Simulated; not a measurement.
# Zn4Si2S10, PBE: a self-consistent calculation at fixed positions

Program: an electronic-structure code (development build), plane waves with its own PAW datasets. The cell is a known structure type with other elements put in, then strained and with its atoms displaced. It was generated, and needn't be a real material.

## Input

Lengths are in Å, energies in eV and positions fractional. Keys for the starting density, mixing and convergence are left out.

```yaml
crystal:
  lattice:
    - [-0.064913, 0.029379, 5.947731]
    - [5.053831, -6.632834, 2.89001]
    - [5.120607, 6.634265, -2.995548]
  atoms:
    - { symbol: Zn, position: [0.882856, 0.373219, 0.05691] }
    - { symbol: Zn, position: [0.191837, 0.632605, 0.948699] }
    - { symbol: Zn, position: [0.88479, 0.950462, 0.634028] }
    - { symbol: Zn, position: [0.201536, 0.047599, 0.366025] }
    - { symbol: Si, position: [0.397812, 0.136206, 0.855083] }
    - { symbol: Si, position: [0.672416, 0.855729, 0.14706] }
    - { symbol: S, position: [0.197053, 0.366452, 0.966089] }
    - { symbol: S, position: [0.599748, 0.639277, 0.045495] }
    - { symbol: S, position: [0.195331, 0.040411, 0.638134] }
    - { symbol: S, position: [0.616927, 0.952089, 0.374576] }
    - { symbol: S, position: [0.692575, 0.16208, 0.843537] }
    - { symbol: S, position: [0.012544, 0.842782, 0.164048] }
    - { symbol: S, position: [0.000689, 0.310659, 0.314152] }
    - { symbol: S, position: [0.997468, 0.686366, 0.691935] }
    - { symbol: S, position: [0.434382, 0.002627, 0.005455] }
    - { symbol: S, position: [0.515766, 0.497841, 0.497064] }
kpoints:
  mp_grid: { grid: [4, 3, 3], shift: [0.0, 0.0, 0.0] }
magnetization:
  spin_polarized: false
scf:
  occupations: { method: cold, width: 0.0584 }
  lower_state_search: "off"
hamiltonian:
  pseudopotentials: { kind: paw }
  xc: pbe
basis:
  ecutwfc: 420
```

## Result

- Free energy: -23569.4663 eV per cell, -1473.0916 eV per atom (its zero depends on the PAW datasets)
- Energy extrapolated to zero smearing: -23569.4694 eV per cell
- Valence electrons: 116
- k-points at the start of the run: 19
- Spin: not polarised

Electrons near each atom are the smooth valence density's integral over a sphere (radii in Å: Zn 1.40, Si 1.40, S 1.32). The spheres may overlap, only waves up to 11 Å⁻¹ are summed, and the values aren't ionic charges.

| Atom | Electrons |
|---|---|
| Zn 1 | 11.34 |
| Zn 2 | 11.34 |
| Zn 3 | 11.41 |
| Zn 4 | 11.31 |
| Si 5 | 5.04 |
| Si 6 | 5.07 |
| S 7 | 5.52 |
| S 8 | 5.65 |
| S 9 | 5.65 |
| S 10 | 5.60 |
| S 11 | 5.68 |
| S 12 | 5.63 |
| S 13 | 5.06 |
| S 14 | 5.08 |
| S 15 | 5.77 |
| S 16 | 4.67 |

Long-wave Fourier components of the smooth valence density, as its integral over the cell times exp(-iG·r), in electrons:

| h k l | d, Å | Re | Im |
|---|---|---|---|
| 0 0 1 | 8.081 | 15.0 | -0.83 |
| 0 1 0 | 8.078 | 15.1 | 0.60 |
| 0 1 -1 | 6.648 | -20.0 | -0.47 |
| 1 0 0 | 5.448 | 18.4 | -5.33 |
| 1 1 -1 | 5.409 | 17.5 | -5.41 |
| 1 0 -1 | 5.182 | 0.13 | -2.68 |
| 1 1 0 | 5.087 | -0.48 | -1.96 |
| 0 1 1 | 5.086 | -27.4 | 0.55 |
| 1 -1 0 | 4.103 | -2.41 | -0.27 |
| 1 1 -2 | 4.071 | -1.98 | 0.78 |
| 0 1 -2 | 4.064 | -28.4 | -0.55 |
| 0 2 -1 | 4.062 | -29.8 | -0.82 |
| 1 0 1 | 4.056 | -1.91 | 0.15 |
| 0 0 2 | 4.040 | 16.4 | -0.71 |

This state isn't known to be the ground state.
